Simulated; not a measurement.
# Ir9Zr3CdCo3N, r2SCAN: a self-consistent calculation at fixed positions

Program: an electronic-structure code (development build), plane waves with its own PAW datasets. The cell is a stack of two films. It was generated, and needn't be a real material.

## Input

Lengths are in Å, energies in eV and positions fractional. Keys for the starting density, mixing and convergence are left out.

```yaml
crystal:
  lattice:
    - [3.877543, 0.01702, 0.002727]
    - [0.02407, 5.62134, -0.004399]
    - [0.008204, -0.009357, 11.573408]
  atoms:
    - { symbol: Ir, position: [0.060589, 0.33614, 0.052683], spin: 1.0 }
    - { symbol: Ir, position: [0.060853, 0.840207, 0.306079], spin: 1.0 }
    - { symbol: Ir, position: [0.104599, 0.32864, 0.55903], spin: 1.0 }
    - { symbol: Ir, position: [0.003285, 0.817563, 0.084784], spin: 1.0 }
    - { symbol: Ir, position: [0.078439, 0.316953, 0.293885], spin: 1.0 }
    - { symbol: Ir, position: [0.054794, 0.825259, 0.559315], spin: 1.0 }
    - { symbol: Ir, position: [0.596837, 0.105506, 0.188127], spin: 1.0 }
    - { symbol: Ir, position: [0.539156, 0.563655, 0.413939], spin: 1.0 }
    - { symbol: Ir, position: [0.517221, 0.065788, 0.659547], spin: 1.0 }
    - { symbol: Zr, position: [0.532947, 0.593167, 0.19032], spin: 0.0 }
    - { symbol: Zr, position: [0.588105, 0.074477, 0.434961], spin: 0.0 }
    - { symbol: Zr, position: [0.530334, 0.587618, 0.668242], spin: 0.0 }
    - { symbol: Cd, position: [0.131549, 0.438732, 0.811407], spin: 0.0 }
    - { symbol: Co, position: [0.613503, 0.198283, 0.907968], spin: 3.0 }
    - { symbol: Co, position: [0.132106, 0.943279, 0.786896], spin: 3.0 }
    - { symbol: Co, position: [0.602199, 0.656568, 0.905986], spin: 3.0 }
    - { symbol: "N", position: [0.628829, 0.9215, 0.789023], spin: 0.0 }
kpoints:
  mp_grid: { grid: [5, 3, 2], shift: [0.0, 0.0, 0.0] }
magnetization:
  spin_polarized: true
scf:
  occupations: { method: gaussian, width: 0.0982 }
hamiltonian:
  pseudopotentials: { kind: paw }
  xc: r2scan
basis:
  ecutwfc: 500
```

## Result

- Free energy: -144170.9534 eV per cell, -8480.6443 eV per atom (its zero depends on the PAW datasets)
- Energy extrapolated to zero smearing: -144170.9280 eV per cell
- Valence electrons: 265
- k-points at the start of the run: 16
- Spin: collinear

Electrons near each atom are the smooth valence density's integral over a sphere (radii in Å: Ir 1.40, Zr 1.40, Cd 1.40, Co 1.39, N 1.02). The spheres may overlap, only waves up to 11 Å⁻¹ are summed, and the values aren't ionic charges. The spin moments are the program's own, from other spheres that don't overlap.

| Atom | Electrons | Spin moment, μB |
|---|---|---|
| Ir 1 | 15.94 | 0.22 |
| Ir 2 | 16.26 | -0.01 |
| Ir 3 | 16.26 | -0.04 |
| Ir 4 | 16.13 | 0.14 |
| Ir 5 | 16.28 | 0.02 |
| Ir 6 | 16.26 | 0.00 |
| Ir 7 | 16.21 | -0.03 |
| Ir 8 | 16.16 | 0.01 |
| Ir 9 | 17.04 | 0.00 |
| Zr 10 | 10.51 | -0.01 |
| Zr 11 | 10.37 | -0.01 |
| Zr 12 | 10.51 | -0.01 |
| Cd 13 | 19.28 | -0.02 |
| Co 14 | 16.52 | 1.94 |
| Co 15 | 17.30 | 1.12 |
| Co 16 | 16.60 | 1.69 |
| N 17 | 5.30 | 0.04 |

Long-wave Fourier components of the smooth valence density, as its integral over the cell times exp(-iG·r), in electrons:

| h k l | d, Å | Re | Im |
|---|---|---|---|
| 0 0 1 | 11.573 | 0.51 | 9.31 |
| 0 0 2 | 5.787 | -16.9 | 7.10 |
| 0 1 0 | 5.621 | 2.13 | -4.05 |
| 0 1 -1 | 5.059 | -4.91 | -7.75 |
| 0 1 1 | 5.053 | -6.02 | -2.20 |
| 0 1 -2 | 4.035 | -13.3 | 14.8 |
| 0 1 2 | 4.029 | -13.4 | -18.5 |
| 1 0 0 | 3.877 | 6.87 | -9.92 |
| 0 0 3 | 3.858 | -16.0 | 11.6 |
| 1 0 1 | 3.678 | 11.0 | 3.12 |
| 1 0 -1 | 3.675 | -8.05 | 23.7 |
| 1 0 2 | 3.223 | -5.95 | 0.46 |
| 1 0 -2 | 3.219 | 6.88 | 27.5 |
| 1 1 0 | 3.205 | -3.81 | 11.6 |

This state isn't known to be the ground state.
